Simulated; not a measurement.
# BaVO3, a composed functional: a self-consistent calculation at fixed positions

Program: an electronic-structure code (development build), plane waves with its own PAW datasets. The cell is a known structure type with other elements put in, at an estimated volume. It was generated, and needn't be a real material.

## Input

Lengths are in Å, energies in eV and positions fractional. Keys for the starting density, mixing and convergence are left out.

```yaml
crystal:
  lattice:
    - [-4.0020251, 0.0, 0.0]
    - [0.0, -2.85076177, 2.86051345]
    - [0.0, 2.85076177, 2.86051345]
  atoms:
    - { symbol: Ba, position: [0.0, 0.0, 0.0], spin: 0.0 }
    - { symbol: V, position: [0.5, 0.5143, 0.5143], spin: 2.0 }
    - { symbol: O, position: [0.0, 0.489, 0.489], spin: 0.0 }
    - { symbol: O, position: [0.5, 0.99223, 0.50443], spin: 0.0 }
    - { symbol: O, position: [0.5, 0.50443, 0.99223], spin: 0.0 }
kpoints:
  mp_grid: { grid: [5, 5, 5], shift: [0, 0, 0] }
magnetization:
  spin_polarized: true
scf:
  occupations: { method: fermi_dirac }
hamiltonian:
  pseudopotentials: { kind: paw }
  xc: { exchange: pbesol, correlation: pbesol, exx: { coeff: 0.062 } }
basis:
  ecutwfc: 420
```

## Result

- Free energy: -10446.3311 eV per cell, -2089.2662 eV per atom (its zero depends on the PAW datasets)
- Energy extrapolated to zero smearing: -10446.3157 eV per cell
- Valence electrons: 41
- k-points at the start of the run: 27
- Spin: collinear
- Total spin moment of the cell: about 1.0 μB

Electrons near each atom are the smooth valence density's integral over a sphere (radii in Å: Ba 1.40, V 1.40, O 0.95). The spheres may overlap, only waves up to 11 Å⁻¹ are summed, and the values aren't ionic charges. The spin moments are the program's own, from other spheres that don't overlap.

| Atom | Electrons | Spin moment, μB |
|---|---|---|
| Ba 1 | 7.41 | 0.00 |
| V 2 | 12.77 | 0.82 |
| O 3 | 5.65 | -0.04 |
| O 4 | 5.64 | -0.03 |
| O 5 | 5.64 | -0.03 |

Long-wave Fourier components of the smooth valence density, as the integral over the cell of the density times exp(-iG·r), in electrons:

| h k l | d, Å | Re | Im |
|---|---|---|---|
| 0 0 1 | 4.038 | -9.51 | 0.93 |
| 0 1 0 | 4.038 | -9.51 | 0.93 |
| 1 0 0 | 4.002 | -9.54 | 0.00 |
| 0 1 1 | 2.861 | 6.48 | -1.03 |
| 0 1 -1 | 2.851 | 6.64 | 0.00 |
| 1 0 1 | 2.843 | 6.57 | -1.35 |
| 1 0 -1 | 2.843 | 6.57 | 1.35 |
| 1 1 0 | 2.843 | 6.57 | -1.35 |
| 1 -1 0 | 2.843 | 6.57 | 1.35 |
| 1 1 1 | 2.327 | 6.15 | 1.87 |
| 1 -1 -1 | 2.327 | 6.15 | -1.87 |
| 1 1 -1 | 2.322 | 6.03 | 0.00 |
| 1 -1 1 | 2.322 | 6.03 | 0.00 |
| 0 0 2 | 2.019 | 15.6 | -0.46 |

This state isn't known to be the ground state. A hybrid can settle in a wrong state on a partly filled d or f shell, so these values are doubtful.
